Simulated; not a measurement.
# W3O8, r2SCAN: a self-consistent calculation at fixed positions

Program: an electronic-structure code (development build), plane waves with its own PAW datasets. The cell is a crystal's, with a point defect. It was generated, and needn't be a real material.

## Input

Lengths are in Å, energies in eV and positions fractional. Keys for the starting density, mixing and convergence are left out.

```yaml
crystal:
  lattice:
    - [3.788938, 6.463758, 0.259081]
    - [-3.836366, 6.49114, 0.055793]
    - [0.108608, 0.097124, 3.988715]
  atoms:
    - { symbol: W, position: [0.499446, 0.504844, 0.995621] }
    - { symbol: W, position: [0.494511, 0.00411, 0.003992] }
    - { symbol: W, position: [0.004332, 0.498384, 0.998647] }
    - { symbol: O, position: [0.501857, 0.499318, 0.505724] }
    - { symbol: O, position: [0.500925, 0.004297, 0.506909] }
    - { symbol: O, position: [0.000765, 0.497736, 0.502894] }
    - { symbol: O, position: [0.214944, 0.209802, 0.997152] }
    - { symbol: O, position: [0.782363, 0.424864, 0.997092] }
    - { symbol: O, position: [0.578657, 0.206128, 0.00338] }
    - { symbol: O, position: [0.79095, 0.790001, 0.998647] }
    - { symbol: O, position: [0.426109, 0.790522, 0.999106] }
kpoints:
  mp_grid: { grid: [3, 3, 5], shift: [0.0, 0.5, 0.5] }
magnetization:
  spin_polarized: false
scf:
  occupations: { method: fermi_dirac }
  lower_state_search: "off"
hamiltonian:
  pseudopotentials: { kind: paw }
  xc: r2scan
basis:
  ecutwfc: 500
```

## Result

- Free energy: -35739.7629 eV per cell, -3249.0694 eV per atom (its zero depends on the PAW datasets)
- Energy extrapolated to zero smearing: -35739.6884 eV per cell
- Valence electrons: 90
- k-points at the start of the run: 23
- Spin: not polarised

Electrons near each atom are the smooth valence density's integral over a sphere (radii in Å: W 1.40, O 0.95). The spheres may overlap, only waves up to 11 Å⁻¹ are summed, and the values aren't ionic charges.

| Atom | Electrons |
|---|---|
| W 1 | 12.67 |
| W 2 | 12.99 |
| W 3 | 12.54 |
| O 4 | 5.69 |
| O 5 | 5.71 |
| O 6 | 5.68 |
| O 7 | 5.76 |
| O 8 | 5.70 |
| O 9 | 5.73 |
| O 10 | 5.68 |
| O 11 | 5.77 |

Long-wave Fourier components of the smooth valence density, as the integral over the cell of the density times exp(-iG·r), in electrons:

| h k l | d, Å | Re | Im |
|---|---|---|---|
| 0 1 0 | 6.591 | -16.5 | -2.92 |
| 1 0 0 | 6.538 | -23.6 | 5.08 |
| 1 1 0 | 6.471 | -23.4 | -5.43 |
| 0 0 1 | 3.981 | 37.1 | 0.77 |
| 1 -1 0 | 3.808 | -13.5 | -3.97 |
| 1 2 0 | 3.769 | -13.7 | 4.90 |
| 2 1 0 | 3.739 | -21.8 | 1.55 |
| 1 0 1 | 3.513 | -8.62 | 4.13 |
| 1 1 1 | 3.467 | -8.17 | -4.63 |
| 0 1 -1 | 3.441 | -2.57 | -1.38 |
| 0 1 1 | 3.375 | -2.58 | -2.59 |
| 1 1 -1 | 3.319 | -8.35 | -4.80 |
| 1 0 -1 | 3.297 | -8.20 | 4.32 |
| 0 2 0 | 3.296 | 23.7 | 2.82 |

This state isn't known to be the ground state.
